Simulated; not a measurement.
# F6K2Ir, PBE: a self-consistent calculation at fixed positions

Program: an electronic-structure code (development build), plane waves with its own PAW datasets. The cell is strained, with displaced atoms. It was generated, and needn't be a real material.

## Input

Lengths are in Å, energies in eV and positions fractional. Keys for the starting density, mixing and convergence are left out.

```yaml
crystal:
  lattice:
    - [5.686713, 0.008472, 0.108379]
    - [-2.83602, 4.913126, -0.073443]
    - [0.087069, -0.017861, 4.380461]
  atoms:
    - { symbol: F, position: [0.196033, 0.862262, 0.249804] }
    - { symbol: F, position: [0.144824, 0.33364, 0.209709] }
    - { symbol: F, position: [0.676607, 0.850285, 0.226802] }
    - { symbol: F, position: [0.835509, 0.18487, 0.774054] }
    - { symbol: F, position: [0.315778, 0.160616, 0.731716] }
    - { symbol: F, position: [0.772402, 0.627494, 0.758642] }
    - { symbol: K, position: [0.349924, 0.65141, 0.691927] }
    - { symbol: K, position: [0.680873, 0.357307, 0.333701] }
    - { symbol: Ir, position: [0.005338, 0.003803, 0.034338] }
kpoints:
  mp_grid: { grid: [4, 4, 4], shift: [0.5, 0.0, 0.0] }
magnetization:
  spin_polarized: false
scf:
  occupations: { method: fermi_dirac }
  lower_state_search: "off"
hamiltonian:
  pseudopotentials: { kind: paw }
  xc: pbe
basis:
  ecutwfc: 420
```

## Result

- Free energy: -19862.0732 eV per cell, -2206.8970 eV per atom (its zero depends on the PAW datasets)
- Energy extrapolated to zero smearing: -19861.9535 eV per cell
- Valence electrons: 77
- k-points at the start of the run: 32
- Spin: not polarised

Electrons near each atom are the smooth valence density's integral over a sphere (radii in Å: F 0.96, K 1.40, Ir 1.40). The spheres may overlap, only waves up to 11 Å⁻¹ are summed, and the values aren't ionic charges.

| Atom | Electrons |
|---|---|
| F 1 | 6.72 |
| F 2 | 6.81 |
| F 3 | 6.80 |
| F 4 | 6.67 |
| F 5 | 6.71 |
| F 6 | 6.68 |
| K 7 | 7.88 |
| K 8 | 7.93 |
| Ir 9 | 16.71 |

Long-wave Fourier components of the smooth valence density, as the integral over the cell of the density times exp(-iG·r), in electrons:

| h k l | d, Å | Re | Im |
|---|---|---|---|
| 1 0 0 | 4.928 | 11.2 | 0.95 |
| 0 1 0 | 4.917 | 11.2 | -2.31 |
| 1 -1 0 | 4.914 | 14.0 | 1.07 |
| 0 0 1 | 4.378 | 9.74 | -1.90 |
| 1 -1 1 | 3.332 | 13.0 | 3.40 |
| 1 0 1 | 3.322 | 12.2 | -4.64 |
| 0 1 -1 | 3.283 | 10.5 | 4.96 |
| 0 1 1 | 3.257 | 14.6 | -5.48 |
| 1 0 -1 | 3.226 | 15.3 | 4.58 |
| 1 -1 -1 | 3.209 | 11.3 | 3.64 |
| 1 1 0 | 2.844 | 8.91 | -8.06 |
| 2 -1 0 | 2.842 | 7.35 | 1.77 |
| 1 -2 0 | 2.836 | 8.08 | -1.55 |
| 2 0 0 | 2.464 | -14.1 | -2.20 |

This state isn't known to be the ground state.
